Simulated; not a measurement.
# VB2, PBE: a self-consistent calculation at fixed positions

Program: an electronic-structure code (development build), plane waves with its own PAW datasets. The cell is a known structure type with other elements put in, at an estimated volume. It was generated, and needn't be a real material.

## Input

Lengths are in Å, energies in eV and positions fractional. Keys for the starting density, mixing and convergence are left out.

```yaml
crystal:
  lattice:
    - [1.438689, 2.491883, 0.0]
    - [-1.438689, 2.491883, 0.0]
    - [0.0, 0.0, 3.215356]
  atoms:
    - { symbol: V, position: [0.0, 0.0, 0.0] }
    - { symbol: B, position: [0.3333, 0.3334, 0.5] }
    - { symbol: B, position: [0.6666, 0.6667, 0.5] }
kpoints:
  mp_grid: { grid: [7, 7, 6], shift: [0.0, 0.0, 0.0] }
magnetization:
  spin_polarized: false
scf:
  occupations: { method: fermi_dirac }
  lower_state_search: "off"
hamiltonian:
  pseudopotentials: { kind: paw }
  xc: pbe
basis:
  ecutwfc: 420
```

## Result

- Free energy: -3226.2805 eV per cell, -1075.4268 eV per atom (its zero depends on the PAW datasets)
- Energy extrapolated to zero smearing: -3226.2562 eV per cell
- Valence electrons: 19
- k-points at the start of the run: 64
- Spin: not polarised

Electrons near each atom are the smooth valence density's integral over a sphere (radii in Å: V 1.40, B 1.15). The spheres may overlap, only waves up to 11 Å⁻¹ are summed, and the values aren't ionic charges.

| Atom | Electrons |
|---|---|
| V 1 | 12.87 |
| B 2 | 3.73 |
| B 3 | 3.73 |

Long-wave Fourier components of the smooth valence density, as its integral over the cell times exp(-iG·r), in electrons:

| h k l | d, Å | Re | Im |
|---|---|---|---|
| 0 0 1 | 3.215 | 5.63 | 0.00 |
| 1 1 0 | 2.492 | 6.10 | 0.00 |
| 0 1 0 | 2.492 | 6.10 | 0.00 |
| 1 0 0 | 2.492 | 6.10 | 0.00 |
| 1 1 1 | 1.970 | 6.11 | 0.00 |
| 1 1 -1 | 1.970 | 6.11 | 0.00 |
| 0 1 1 | 1.970 | 6.11 | 0.00 |
| 0 1 -1 | 1.970 | 6.11 | 0.00 |
| 1 0 1 | 1.970 | 6.11 | 0.00 |
| 1 0 -1 | 1.970 | 6.11 | 0.00 |
| 0 0 2 | 1.608 | 4.58 | 0.00 |
| 1 2 0 | 1.439 | 3.43 | 0.00 |
| 2 1 0 | 1.439 | 3.43 | 0.00 |
| 1 -1 0 | 1.439 | 3.43 | 0.00 |

This state isn't known to be the ground state.
